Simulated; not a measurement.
# AuNaO2, PBEsol: a self-consistent calculation at fixed positions

Program: an electronic-structure code (development build), plane waves with its own PAW datasets. The cell is a known structure type with other elements put in, at an estimated volume. It was generated, and needn't be a real material.

## Input

Lengths are in Å, energies in eV and positions fractional. Keys for the starting density, mixing and convergence are left out.

```yaml
crystal:
  lattice:
    - [1.541105, 2.66927, 0.0]
    - [-1.541105, 2.66927, 0.0]
    - [0.0, -1.77951, 5.61385]
  atoms:
    - { symbol: Au, position: [0.5, 0.5, 0.5] }
    - { symbol: Na, position: [0.0, 0.0, 0.0] }
    - { symbol: O, position: [0.235, 0.235, 0.705] }
    - { symbol: O, position: [0.765, 0.765, 0.295] }
kpoints:
  mp_grid: { grid: [7, 7, 3], shift: [0.0, 0.0, 0.5] }
magnetization:
  spin_polarized: false
scf:
  occupations: { method: gaussian, width: 0.163 }
  lower_state_search: "off"
hamiltonian:
  pseudopotentials: { kind: paw }
  xc: pbesol
basis:
  ecutwfc: 420
```

## Result

- Free energy: -15600.7681 eV per cell, -3900.1920 eV per atom (its zero depends on the PAW datasets)
- Energy extrapolated to zero smearing: -15600.7318 eV per cell
- Valence electrons: 40
- k-points at the start of the run: 44
- Spin: not polarised

Electrons near each atom are the smooth valence density's integral over a sphere (radii in Å: Au 1.40, Na 1.40, O 0.95). The spheres may overlap, only waves up to 11 Å⁻¹ are summed, and the values aren't ionic charges.

| Atom | Electrons |
|---|---|
| Au 1 | 18.21 |
| Na 2 | 8.44 |
| O 3 | 5.63 |
| O 4 | 5.63 |

Long-wave Fourier components of the smooth valence density, as the integral over the cell of the density times exp(-iG·r), in electrons:

| h k l | d, Å | Re | Im |
|---|---|---|---|
| 0 0 1 | 5.614 | -11.3 | 0.00 |
| 0 0 2 | 2.807 | 10.2 | 0.00 |
| 1 1 -1 | 2.636 | -3.24 | 0.00 |
| 0 1 0 | 2.636 | -3.24 | 0.00 |
| 1 0 0 | 2.636 | -3.24 | 0.00 |
| 0 1 -1 | 2.545 | 8.39 | 0.00 |
| 1 1 0 | 2.545 | 8.39 | 0.00 |
| 1 0 -1 | 2.545 | 8.39 | 0.00 |
| 0 1 1 | 2.254 | 20.7 | 0.00 |
| 1 0 1 | 2.254 | 20.7 | 0.00 |
| 1 1 -2 | 2.254 | 20.7 | 0.00 |
| 0 1 -2 | 2.092 | 0.68 | 0.00 |
| 1 0 -2 | 2.092 | 0.68 | 0.00 |
| 1 1 1 | 2.092 | 0.68 | 0.00 |

This state isn't known to be the ground state.
